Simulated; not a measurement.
# O4Cs2Nd2, PBE +U: a self-consistent calculation at fixed positions

Program: an electronic-structure code (development build), plane waves with its own PAW datasets. The cell matches entry 1534333 of the Crystallography Open Database, at 0.967 times its volume per atom.

## Input

Lengths are in Å, energies in eV and positions fractional. Keys for the starting density, mixing and convergence are left out.

```yaml
crystal:
  lattice:
    - [3.6311237, 0.0, 0.0]
    - [-1.81556185, 3.14465003, 0.0]
    - [0.0, 0.0, 13.56727047]
  atoms:
    - { symbol: O, position: [0.3333, 0.6667, 0.43] }
    - { symbol: O, position: [0.6666, 0.3333, 0.93] }
    - { symbol: O, position: [0.3333, 0.6667, 0.07] }
    - { symbol: O, position: [0.6667, 0.3334, 0.57] }
    - { symbol: Cs, position: [0.6667, 0.3333, 0.25] }
    - { symbol: Cs, position: [0.3334, 0.6667, 0.75] }
    - { symbol: Nd, position: [0.0, 0.0, 0.5], spin: 3.0 }
    - { symbol: Nd, position: [0.0, 0.0, 0.0], spin: -3.0 }
  symmetry: { detect: false, time_reversal: true }
kpoints:
  mp_grid: { grid: [6, 6, 2], shift: [0.0, 0.0, 0.0] }
magnetization:
  spin_polarized: true
scf:
  occupations: { method: fermi_dirac, width: 0.0167 }
  lower_state_search: "off"
hamiltonian:
  pseudopotentials: { kind: paw }
  xc: pbe
  hubbard:
    projectors: all-electron-ortho-atomic
    sites: [{ species: Nd, l: f, u_eff: 6.98 }]
basis:
  ecutwfc: 420
```

## Result

- Free energy: -28280.5791 eV per cell, -3535.0724 eV per atom (its zero depends on the PAW datasets)
- Energy extrapolated to zero smearing: -28280.5791 eV per cell
- Valence electrons: 70
- k-points at the start of the run: 40
- Spin: collinear
- Total spin moment of the cell: about 0.0 μB

Electrons near each atom are the smooth valence density's integral over a sphere (radii in Å: O 0.95, Cs 1.40, Nd 1.40). The spheres may overlap, only waves up to 11 Å⁻¹ are summed, and the values aren't ionic charges. The spin moments are the program's own, from other spheres that don't overlap.

| Atom | Electrons | Spin moment, μB |
|---|---|---|
| O 1 | 5.69 | -0.02 |
| O 2 | 5.69 | 0.02 |
| O 3 | 5.69 | 0.02 |
| O 4 | 5.69 | -0.02 |
| Cs 5 | 6.73 | 0.00 |
| Cs 6 | 6.73 | 0.00 |
| Nd 7 | 11.74 | 2.86 |
| Nd 8 | 11.74 | -2.86 |

Long-wave Fourier components of the smooth valence density, as its integral over the cell times exp(-iG·r), in electrons:

| h k l | d, Å | Re | Im |
|---|---|---|---|
| 0 0 2 | 6.784 | 24.4 | 0.00 |
| 0 0 4 | 3.392 | 18.7 | 0.00 |
| 0 1 0 | 3.145 | 1.04 | 0.00 |
| 1 0 0 | 3.145 | 1.04 | 0.00 |
| 1 -1 0 | 3.145 | 1.04 | 0.00 |
| 0 1 1 | 3.063 | 1.55 | 0.00 |
| 0 1 -1 | 3.063 | -1.55 | 0.00 |
| 1 0 1 | 3.063 | -1.55 | 0.00 |
| 1 0 -1 | 3.063 | 1.55 | 0.00 |
| 1 -1 1 | 3.063 | 1.55 | 0.00 |
| 1 -1 -1 | 3.063 | -1.55 | 0.00 |
| 0 1 2 | 2.853 | 9.45 | 0.00 |
| 0 1 -2 | 2.853 | 9.45 | 0.00 |
| 1 0 2 | 2.853 | 9.45 | 0.00 |

This state isn't known to be the ground state. An open f shell has many self-consistent states, and a run often ends in a higher one.
